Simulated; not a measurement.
# O12Ba4Co4, PBE +U: a self-consistent calculation at fixed positions

Program: an electronic-structure code (development build), plane waves with its own PAW datasets. The cell matches entry 4124649 of the Crystallography Open Database, at 0.976 times its volume per atom.

## Input

Lengths are in Å, energies in eV and positions fractional. Keys for the starting density, mixing and convergence are left out.

```yaml
crystal:
  lattice:
    - [2.77197939, 4.80120715, 0.0]
    - [8.31593818, -4.80120715, 0.0]
    - [0.0, 0.0, 4.78030078]
  atoms:
    - { symbol: O, position: [0.249995, 0.583335, 0.25] }
    - { symbol: O, position: [0.749995, 0.083335, 0.25] }
    - { symbol: O, position: [0.0, 0.16667, 0.75] }
    - { symbol: O, position: [0.5, 0.66667, 0.75] }
    - { symbol: O, position: [0.250005, 0.083335, 0.25] }
    - { symbol: O, position: [0.750005, 0.583335, 0.25] }
    - { symbol: O, position: [0.250005, 0.916665, 0.75] }
    - { symbol: O, position: [0.750005, 0.416665, 0.75] }
    - { symbol: O, position: [0.0, 0.83333, 0.25] }
    - { symbol: O, position: [0.5, 0.33333, 0.25] }
    - { symbol: O, position: [0.249995, 0.416665, 0.75] }
    - { symbol: O, position: [0.749995, 0.916665, 0.75] }
    - { symbol: Ba, position: [0.0, 0.3333, 0.25] }
    - { symbol: Ba, position: [0.5, 0.8333, 0.25] }
    - { symbol: Ba, position: [0.49995, 0.16665, 0.75] }
    - { symbol: Ba, position: [0.99995, 0.66665, 0.75] }
    - { symbol: Co, position: [0.0, 0.0, 0.0], spin: 3.0 }
    - { symbol: Co, position: [0.5, 0.5, 0.0], spin: -3.0 }
    - { symbol: Co, position: [0.0, 0.0, 0.5], spin: 3.0 }
    - { symbol: Co, position: [0.5, 0.5, 0.5], spin: -3.0 }
kpoints:
  mp_grid: { grid: [3, 2, 4], shift: [0.5, 0.5, 0.0] }
magnetization:
  spin_polarized: true
scf:
  occupations: { method: fermi_dirac, width: 0.0519 }
hamiltonian:
  pseudopotentials: { kind: paw }
  xc: pbe
  hubbard:
    projectors: all-electron-ortho-atomic
    sites: [{ species: Co, l: d, u_eff: 3.76 }]
basis:
  ecutwfc: 420
```

## Result

- Free energy: -51105.7711 eV per cell, -2555.2886 eV per atom (its zero depends on the PAW datasets)
- Energy extrapolated to zero smearing: -51105.7711 eV per cell
- Valence electrons: 180
- k-points at the start of the run: 9
- Spin: collinear
- Total spin moment of the cell: about 0.0 μB

Electrons near each atom are the smooth valence density's integral over a sphere (radii in Å: O 0.95, Ba 1.40, Co 1.39). The spheres may overlap, only waves up to 11 Å⁻¹ are summed, and the values aren't ionic charges. The spin moments are the program's own, from other spheres that don't overlap.

| Atom | Electrons | Spin moment, μB |
|---|---|---|
| O 1 | 5.58 | 0.12 |
| O 2 | 5.58 | -0.12 |
| O 3 | 5.57 | -0.09 |
| O 4 | 5.57 | 0.09 |
| O 5 | 5.57 | -0.09 |
| O 6 | 5.57 | 0.09 |
| O 7 | 5.58 | -0.12 |
| O 8 | 5.58 | 0.12 |
| O 9 | 5.57 | -0.09 |
| O 10 | 5.57 | 0.09 |
| O 11 | 5.57 | 0.09 |
| O 12 | 5.57 | -0.09 |
| Ba 13 | 7.40 | 0.00 |
| Ba 14 | 7.40 | 0.00 |
| Ba 15 | 7.40 | 0.00 |
| Ba 16 | 7.40 | 0.00 |
| Co 17 | 17.31 | 1.28 |
| Co 18 | 17.31 | -1.28 |
| Co 19 | 17.31 | 1.28 |
| Co 20 | 17.31 | -1.28 |

Long-wave Fourier components of the smooth valence density, as its integral over the cell times exp(-iG·r), in electrons:

| h k l | d, Å | Re | Im |
|---|---|---|---|
| 0 2 0 | 4.801 | 57.0 | 0.00 |
| 1 1 0 | 4.801 | 57.0 | 0.00 |
| 1 -1 0 | 4.801 | 57.0 | 0.00 |
| 0 2 1 | 3.388 | -1.88 | 0.00 |
| 0 2 -1 | 3.388 | 1.88 | 0.00 |
| 1 1 1 | 3.388 | 1.89 | 0.00 |
| 1 1 -1 | 3.388 | -1.89 | 0.00 |
| 1 -1 1 | 3.388 | -1.80 | 0.00 |
| 1 -1 -1 | 3.388 | 1.80 | 0.00 |
| 1 3 0 | 2.772 | 42.0 | 0.01 |
| 1 -3 0 | 2.772 | 42.3 | 0.00 |
| 2 0 0 | 2.772 | 42.3 | 0.00 |
| 0 4 0 | 2.401 | 17.3 | 0.00 |
| 2 2 0 | 2.401 | 17.3 | 0.00 |

This state isn't known to be the ground state.
